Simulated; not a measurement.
# IRbCl2, r2SCAN: a self-consistent calculation at fixed positions

Program: an electronic-structure code (development build), plane waves with its own PAW datasets. The cell is a known structure type with other elements put in, at an estimated volume. It was generated, and needn't be a real material.

## Input

Lengths are in Å, energies in eV and positions fractional. Keys for the starting density, mixing and convergence are left out.

```yaml
crystal:
  lattice:
    - [5.484862, 0.0, 0.0]
    - [1.81554, 5.175668, 0.0]
    - [1.81554, 1.287132, 5.013067]
  atoms:
    - { symbol: I, position: [0.5, 0.5, 0.5] }
    - { symbol: Rb, position: [0.0, 0.0, 0.0] }
    - { symbol: Cl, position: [0.2913, 0.2913, 0.2913] }
    - { symbol: Cl, position: [0.7087, 0.7087, 0.7087] }
kpoints:
  mp_grid: { grid: [4, 4, 4], shift: [0.0, 0.0, 0.0] }
magnetization:
  spin_polarized: false
scf:
  occupations: { method: fermi_dirac }
  lower_state_search: "off"
hamiltonian:
  pseudopotentials: { kind: paw }
  xc: r2scan
basis:
  ecutwfc: 500
```

## Result

- Free energy: -12978.0450 eV per cell, -3244.5112 eV per atom (its zero depends on the PAW datasets)
- Energy extrapolated to zero smearing: -12978.0450 eV per cell
- Valence electrons: 40
- k-points at the start of the run: 13
- Spin: not polarised

Electrons near each atom are the smooth valence density's integral over a sphere (radii in Å: I 1.40, Rb 1.40, Cl 1.28). The spheres may overlap, only waves up to 11 Å⁻¹ are summed, and the values aren't ionic charges.

| Atom | Electrons |
|---|---|
| I 1 | 14.97 |
| Rb 2 | 7.42 |
| Cl 3 | 6.18 |
| Cl 4 | 6.18 |

Long-wave Fourier components of the smooth valence density, as the integral over the cell of the density times exp(-iG·r), in electrons:

| h k l | d, Å | Re | Im |
|---|---|---|---|
| 0 0 1 | 5.013 | -10.1 | 0.00 |
| 0 1 0 | 5.013 | -10.1 | 0.00 |
| 1 0 0 | 5.013 | -10.1 | 0.00 |
| 0 1 1 | 4.090 | 9.62 | 0.00 |
| 1 0 1 | 4.090 | 9.62 | 0.00 |
| 1 1 0 | 4.090 | 9.62 | 0.00 |
| 1 1 1 | 4.082 | -0.07 | 0.00 |
| 0 1 -1 | 3.172 | 22.3 | 0.00 |
| 1 0 -1 | 3.172 | 22.3 | 0.00 |
| 1 -1 0 | 3.172 | 22.3 | 0.00 |
| 1 1 -1 | 2.681 | -6.83 | 0.00 |
| 1 -1 1 | 2.681 | -6.83 | 0.00 |
| 1 -1 -1 | 2.681 | -6.83 | 0.00 |
| 1 1 2 | 2.675 | 15.8 | 0.00 |

This state isn't known to be the ground state.
